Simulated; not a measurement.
# S16Eu2Mo11Ta, a composed functional: a self-consistent calculation at fixed positions

Program: an electronic-structure code (development build), plane waves with its own PAW datasets. The cell is a crystal's, with a point defect. It was generated, and needn't be a real material.

## Input

Lengths are in Å, energies in eV and positions fractional. Keys for the starting density, mixing and convergence are left out.

```yaml
crystal:
  lattice:
    - [6.765282, 0.029157, -0.000218]
    - [0.155371, 6.637377, -0.077814]
    - [0.253069, 0.088603, 13.243919]
  atoms:
    - { symbol: S, position: [0.253542, 0.226207, 0.12168], spin: 0.0 }
    - { symbol: S, position: [0.23989, 0.238829, 0.62658], spin: 0.0 }
    - { symbol: S, position: [0.752981, 0.759091, 0.374271], spin: 0.0 }
    - { symbol: S, position: [0.757036, 0.760977, 0.877932], spin: 0.0 }
    - { symbol: Eu, position: [0.993927, 0.998191, 0.005319], spin: 7.0 }
    - { symbol: Eu, position: [0.990693, 0.011087, 0.497952], spin: 7.0 }
    - { symbol: S, position: [0.386306, 0.135518, 0.373625], spin: 0.0 }
    - { symbol: S, position: [0.383465, 0.121789, 0.874434], spin: 0.0 }
    - { symbol: S, position: [0.739394, 0.388995, 0.064052], spin: 0.0 }
    - { symbol: S, position: [0.757066, 0.383827, 0.566197], spin: 0.0 }
    - { symbol: S, position: [0.122214, 0.750547, 0.193483], spin: 0.0 }
    - { symbol: S, position: [0.119494, 0.746588, 0.689842], spin: 0.0 }
    - { symbol: S, position: [0.625851, 0.877139, 0.131009], spin: 0.0 }
    - { symbol: S, position: [0.62593, 0.874571, 0.623822], spin: 0.0 }
    - { symbol: S, position: [0.271927, 0.62196, 0.434537], spin: 0.0 }
    - { symbol: S, position: [0.253033, 0.625301, 0.938261], spin: 0.0 }
    - { symbol: S, position: [0.878928, 0.253649, 0.304722], spin: 0.0 }
    - { symbol: S, position: [0.871675, 0.251468, 0.803834], spin: 0.0 }
    - { symbol: Mo, position: [0.235645, 0.401923, 0.280903], spin: 2.0 }
    - { symbol: Mo, position: [0.226419, 0.415546, 0.788249], spin: 2.0 }
    - { symbol: Mo, position: [0.566533, 0.2281, 0.209334], spin: 2.0 }
    - { symbol: Mo, position: [0.568457, 0.237835, 0.706645], spin: 2.0 }
    - { symbol: Ta, position: [0.413294, 0.561197, 0.112646], spin: 0.0 }
    - { symbol: Mo, position: [0.417392, 0.566522, 0.61429], spin: 2.0 }
    - { symbol: Mo, position: [0.779684, 0.563604, 0.217364], spin: 2.0 }
    - { symbol: Mo, position: [0.760223, 0.57879, 0.715102], spin: 2.0 }
    - { symbol: Mo, position: [0.432699, 0.782939, 0.285168], spin: 2.0 }
    - { symbol: Mo, position: [0.430074, 0.765379, 0.796179], spin: 2.0 }
    - { symbol: Mo, position: [0.573989, 0.439165, 0.384383], spin: 2.0 }
    - { symbol: Mo, position: [0.585497, 0.434179, 0.885341], spin: 2.0 }
kpoints:
  mp_grid: { grid: [3, 3, 2], shift: [0.5, 0.0, 0.0] }
magnetization:
  spin_polarized: true
scf:
  occupations: { method: gaussian, width: 0.2132 }
hamiltonian:
  pseudopotentials: { kind: paw }
  xc: { exchange: { pbe: 0.41, rpw86: 0.59 }, correlation: pbe }
basis:
  ecutwfc: 420
```

## Result

- Free energy: -96956.9033 eV per cell, -3231.8968 eV per atom (its zero depends on the PAW datasets)
- Energy extrapolated to zero smearing: -96956.6491 eV per cell
- Valence electrons: 297
- k-points at the start of the run: 10
- Spin: collinear

Electrons near each atom are the smooth valence density's integral over a sphere (radii in Å: S 1.32, Eu 1.40, Mo 1.40, Ta 1.40). The spheres may overlap, only waves up to 11 Å⁻¹ are summed, and the values aren't ionic charges. The spin moments are the program's own, from other spheres that don't overlap.

| Atom | Electrons | Spin moment, μB |
|---|---|---|
| S 1 | 5.56 | -0.01 |
| S 2 | 5.47 | -0.01 |
| S 3 | 5.48 | -0.01 |
| S 4 | 5.48 | -0.01 |
| Eu 5 | 14.69 | 6.63 |
| Eu 6 | 14.68 | 6.64 |
| S 7 | 5.54 | -0.01 |
| S 8 | 5.44 | -0.01 |
| S 9 | 5.57 | -0.01 |
| S 10 | 5.51 | -0.01 |
| S 11 | 5.45 | -0.01 |
| S 12 | 5.39 | -0.01 |
| S 13 | 5.48 | -0.01 |
| S 14 | 5.42 | -0.01 |
| S 15 | 5.50 | -0.01 |
| S 16 | 5.54 | -0.01 |
| S 17 | 5.48 | -0.01 |
| S 18 | 5.46 | -0.01 |
| Mo 19 | 12.88 | -0.01 |
| Mo 20 | 12.76 | -0.02 |
| Mo 21 | 12.92 | -0.01 |
| Mo 22 | 12.84 | -0.01 |
| Ta 23 | 11.38 | -0.01 |
| Mo 24 | 12.75 | -0.01 |
| Mo 25 | 12.85 | -0.02 |
| Mo 26 | 12.90 | -0.01 |
| Mo 27 | 12.78 | -0.03 |
| Mo 28 | 12.79 | -0.01 |
| Mo 29 | 12.84 | -0.01 |
| Mo 30 | 12.80 | -0.01 |

Long-wave Fourier components of the smooth valence density, as its integral over the cell times exp(-iG·r), in electrons:

| h k l | d, Å | Re | Im |
|---|---|---|---|
| 0 0 1 | 13.244 | 0.42 | -0.74 |
| 1 0 0 | 6.761 | -51.6 | 1.85 |
| 0 1 0 | 6.637 | -50.1 | -3.71 |
| 0 0 2 | 6.622 | -52.7 | -0.11 |
| 1 0 1 | 6.070 | 0.17 | -1.52 |
| 1 0 -1 | 5.976 | 1.41 | -0.24 |
| 0 1 -1 | 5.946 | 2.60 | 4.29 |
| 0 1 1 | 5.921 | -1.32 | -2.08 |
| 1 1 0 | 4.804 | 44.7 | -0.96 |
| 1 0 2 | 4.777 | 46.1 | -1.99 |
| 0 1 -2 | 4.700 | 39.8 | 3.30 |
| 1 0 -2 | 4.686 | 35.5 | 3.25 |
| 0 1 2 | 4.676 | 42.5 | 0.79 |
| 1 -1 0 | 4.672 | 38.6 | -0.76 |

This state isn't known to be the ground state.
